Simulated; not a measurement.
# Sn4Ga2Nb10, a composed functional: a self-consistent calculation at fixed positions

Program: an electronic-structure code (development build), plane waves with its own PAW datasets. The cell is disordered. It was generated, and needn't be a real material.

## Input

Lengths are in Å, energies in eV and positions fractional. Keys for the starting density, mixing and convergence are left out.

```yaml
crystal:
  lattice:
    - [6.786035, 0.035233, 1.119656]
    - [-0.055276, 7.050172, -0.358915]
    - [1.92806, -0.390784, 6.720023]
  atoms:
    - { symbol: Sn, position: [0.723993, 0.734952, 0.427134] }
    - { symbol: Sn, position: [0.60991, 0.206616, 0.70158] }
    - { symbol: Sn, position: [0.438442, 0.271594, 0.457969] }
    - { symbol: Sn, position: [0.296981, 0.070487, 0.226591] }
    - { symbol: Ga, position: [0.960352, 0.01181, 0.620818] }
    - { symbol: Ga, position: [0.035237, 0.777186, 0.074833] }
    - { symbol: Nb, position: [0.715689, 0.125043, 0.010362] }
    - { symbol: Nb, position: [0.663103, 0.710107, 0.071666] }
    - { symbol: Nb, position: [0.249516, 0.59112, 0.709338] }
    - { symbol: Nb, position: [0.177269, 0.137324, 0.830702] }
    - { symbol: Nb, position: [0.4783, 0.86945, 0.834887] }
    - { symbol: Nb, position: [0.916043, 0.434689, 0.134701] }
    - { symbol: Nb, position: [0.99376, 0.366555, 0.560061] }
    - { symbol: Nb, position: [0.153851, 0.709289, 0.384739] }
    - { symbol: Nb, position: [0.881562, 0.088545, 0.307729] }
    - { symbol: Nb, position: [0.36267, 0.457161, 0.017287] }
kpoints:
  mp_grid: { grid: [3, 3, 3], shift: [0.0, 0.0, 0.5] }
magnetization:
  spin_polarized: false
scf:
  occupations: { method: fermi_dirac, width: 0.0598 }
  lower_state_search: "off"
hamiltonian:
  pseudopotentials: { kind: paw }
  xc: { exchange: { slater: 0.39, b88: 0.61 }, correlation: lda }
basis:
  ecutwfc: 420
```

## Result

- Free energy: -77070.3052 eV per cell, -4816.8941 eV per atom (its zero depends on the PAW datasets)
- Energy extrapolated to zero smearing: -77070.2092 eV per cell
- Valence electrons: 212
- k-points at the start of the run: 14
- Spin: not polarised

Electrons near each atom are the smooth valence density's integral over a sphere (radii in Å: Sn 1.40, Ga 1.40, Nb 1.40). The spheres may overlap, only waves up to 11 Å⁻¹ are summed, and the values aren't ionic charges.

| Atom | Electrons |
|---|---|
| Sn 1 | 12.73 |
| Sn 2 | 13.06 |
| Sn 3 | 12.78 |
| Sn 4 | 12.77 |
| Ga 5 | 12.70 |
| Ga 6 | 12.70 |
| Nb 7 | 11.63 |
| Nb 8 | 11.41 |
| Nb 9 | 11.50 |
| Nb 10 | 11.51 |
| Nb 11 | 11.61 |
| Nb 12 | 11.55 |
| Nb 13 | 11.46 |
| Nb 14 | 11.50 |
| Nb 15 | 11.79 |
| Nb 16 | 11.45 |

Long-wave Fourier components of the smooth valence density, as its integral over the cell times exp(-iG·r), in electrons:

| h k l | d, Å | Re | Im |
|---|---|---|---|
| 0 1 0 | 7.014 | 14.3 | -8.52 |
| 0 0 1 | 6.289 | 2.56 | -4.88 |
| 1 0 0 | 6.213 | 10.6 | -2.40 |
| 1 0 1 | 5.848 | -0.87 | -14.4 |
| 0 1 -1 | 4.970 | -13.3 | 6.39 |
| 1 1 0 | 4.742 | 1.22 | 17.0 |
| 1 -1 1 | 4.652 | -24.0 | -6.83 |
| 1 -1 0 | 4.564 | 1.54 | 4.27 |
| 0 1 1 | 4.440 | 11.9 | 13.6 |
| 1 1 1 | 4.348 | -7.20 | 2.09 |
| 1 0 -1 | 3.697 | -16.7 | 11.4 |
| 0 2 0 | 3.507 | -17.0 | -21.7 |
| 1 0 2 | 3.468 | 11.3 | -4.08 |
| 2 0 1 | 3.430 | 7.94 | 6.95 |

This state isn't known to be the ground state.
